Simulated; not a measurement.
# SnErPd2, PBE: a self-consistent calculation at fixed positions

Program: an electronic-structure code (development build), plane waves with its own PAW datasets. The cell is a known structure type with other elements put in, then strained and with its atoms displaced. It was generated, and needn't be a real material.

## Input

Lengths are in Å, energies in eV and positions fractional. Keys for the starting density, mixing and convergence are left out.

```yaml
crystal:
  lattice:
    - [0.002937, 3.38601, 3.374789]
    - [3.395734, -0.022866, 3.400592]
    - [3.368545, 3.384624, 0.004323]
  atoms:
    - { symbol: Sn, position: [0.469061, 0.511731, 0.475327] }
    - { symbol: Er, position: [0.095091, 0.002745, 0.952505] }
    - { symbol: Pd, position: [0.245111, 0.288705, 0.225782] }
    - { symbol: Pd, position: [0.731729, 0.745898, 0.742189] }
kpoints:
  mp_grid: { grid: [5, 5, 5], shift: [0.0, 0.5, 0.0] }
magnetization:
  spin_polarized: false
scf:
  occupations: { method: fermi_dirac }
  lower_state_search: "off"
hamiltonian:
  pseudopotentials: { kind: paw }
  xc: pbe
basis:
  ecutwfc: 420
```

## Result

- Free energy: -32058.2491 eV per cell, -8014.5623 eV per atom (its zero depends on the PAW datasets)
- Energy extrapolated to zero smearing: -32057.9492 eV per cell
- Valence electrons: 72
- k-points at the start of the run: 63
- Spin: not polarised

Electrons near each atom are the smooth valence density's integral over a sphere (radii in Å: Sn 1.40, Er 1.40, Pd 1.40). The spheres may overlap, only waves up to 11 Å⁻¹ are summed, and the values aren't ionic charges.

| Atom | Electrons |
|---|---|
| Sn 1 | 12.32 |
| Er 2 | 20.24 |
| Pd 3 | 17.32 |
| Pd 4 | 17.35 |

Long-wave Fourier components of the smooth valence density, as the integral over the cell of the density times exp(-iG·r), in electrons:

| h k l | d, Å | Re | Im |
|---|---|---|---|
| 0 1 0 | 3.941 | 3.26 | 0.84 |
| 1 1 1 | 3.906 | 9.91 | -7.71 |
| 1 0 0 | 3.901 | 3.01 | -11.5 |
| 0 0 1 | 3.899 | 7.73 | 3.56 |
| 1 0 1 | 3.397 | -1.73 | -5.96 |
| 1 1 0 | 3.385 | -3.39 | -7.06 |
| 0 1 1 | 3.381 | -1.40 | 5.30 |
| 0 1 -1 | 2.405 | 36.2 | -9.14 |
| 1 -1 0 | 2.405 | 35.0 | -1.60 |
| 1 2 1 | 2.403 | 36.2 | -3.54 |
| 2 1 1 | 2.390 | 31.5 | -4.23 |
| 1 1 2 | 2.388 | 36.5 | 5.53 |
| 1 0 -1 | 2.382 | 32.6 | -9.76 |
| 1 -1 1 | 2.056 | 7.33 | -4.55 |

This state isn't known to be the ground state. Spin polarisation was switched off, and a magnetic state may lie much lower.
